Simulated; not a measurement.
# Si4Ir4Ca2, LDA: a self-consistent calculation at fixed positions

Program: an electronic-structure code (development build), plane waves with its own PAW datasets. The cell is a known structure type with other elements put in, at an estimated volume. It was generated, and needn't be a real material.

## Input

Lengths are in Å, energies in eV and positions fractional. Keys for the starting density, mixing and convergence are left out.

```yaml
crystal:
  lattice:
    - [0.0, 5.013987, 3.183235]
    - [0.0, -5.013987, 3.183235]
    - [5.810202, 0.0, -3.183235]
  atoms:
    - { symbol: Si, position: [0.3202, 0.6798, 0.0] }
    - { symbol: Si, position: [0.6798, 0.3202, 0.0] }
    - { symbol: Si, position: [0.4298, 0.5702, 0.5] }
    - { symbol: Si, position: [0.0702, 0.9298, 0.5] }
    - { symbol: Ir, position: [0.371, 0.371, 0.742] }
    - { symbol: Ir, position: [0.629, 0.629, 0.258] }
    - { symbol: Ir, position: [0.379, 0.879, 0.758] }
    - { symbol: Ir, position: [0.121, 0.621, 0.242] }
    - { symbol: Ca, position: [0.0, 0.0, 0.0] }
    - { symbol: Ca, position: [0.75, 0.25, 0.5] }
kpoints:
  mp_grid: { grid: [4, 4, 3], shift: [0.0, 0.0, 0.0] }
magnetization:
  spin_polarized: false
scf:
  occupations: { method: cold, width: 0.0366 }
  lower_state_search: "off"
hamiltonian:
  pseudopotentials: { kind: paw }
  xc: lda
basis:
  ecutwfc: 420
```

## Result

- Free energy: -52641.2508 eV per cell, -5264.1251 eV per atom (its zero depends on the PAW datasets)
- Energy extrapolated to zero smearing: -52641.2503 eV per cell
- Valence electrons: 104
- k-points at the start of the run: 17
- Spin: not polarised

Electrons near each atom are the smooth valence density's integral over a sphere (radii in Å: Si 1.40, Ir 1.40, Ca 1.40). The spheres may overlap, only waves up to 11 Å⁻¹ are summed, and the values aren't ionic charges.

| Atom | Electrons |
|---|---|
| Si 1 | 4.30 |
| Si 2 | 4.30 |
| Si 3 | 4.30 |
| Si 4 | 4.30 |
| Ir 5 | 16.43 |
| Ir 6 | 16.43 |
| Ir 7 | 16.43 |
| Ir 8 | 16.43 |
| Ca 9 | 8.38 |
| Ca 10 | 8.38 |

Long-wave Fourier components of the smooth valence density, as its integral over the cell times exp(-iG·r), in electrons:

| h k l | d, Å | Re | Im |
|---|---|---|---|
| 0 1 0 | 4.878 | -13.5 | 13.5 |
| 0 1 -1 | 4.878 | -13.5 | -13.5 |
| 1 0 0 | 4.878 | -13.5 | -13.5 |
| 1 0 -1 | 4.878 | -13.5 | 13.5 |
| 1 -1 1 | 3.796 | 6.10 | 0.00 |
| 1 -1 -1 | 3.796 | 6.10 | 0.00 |
| 0 1 1 | 3.142 | 20.6 | 20.6 |
| 0 1 -2 | 3.142 | 20.6 | -20.6 |
| 1 0 1 | 3.142 | 20.6 | -20.6 |
| 1 0 -2 | 3.142 | 20.6 | 20.6 |
| 0 0 2 | 2.905 | -23.4 | 0.00 |
| 1 -2 0 | 2.868 | -6.03 | 6.03 |
| 1 -2 1 | 2.868 | -6.04 | -6.04 |
| 2 -1 0 | 2.868 | -6.03 | 6.03 |

This state isn't known to be the ground state.
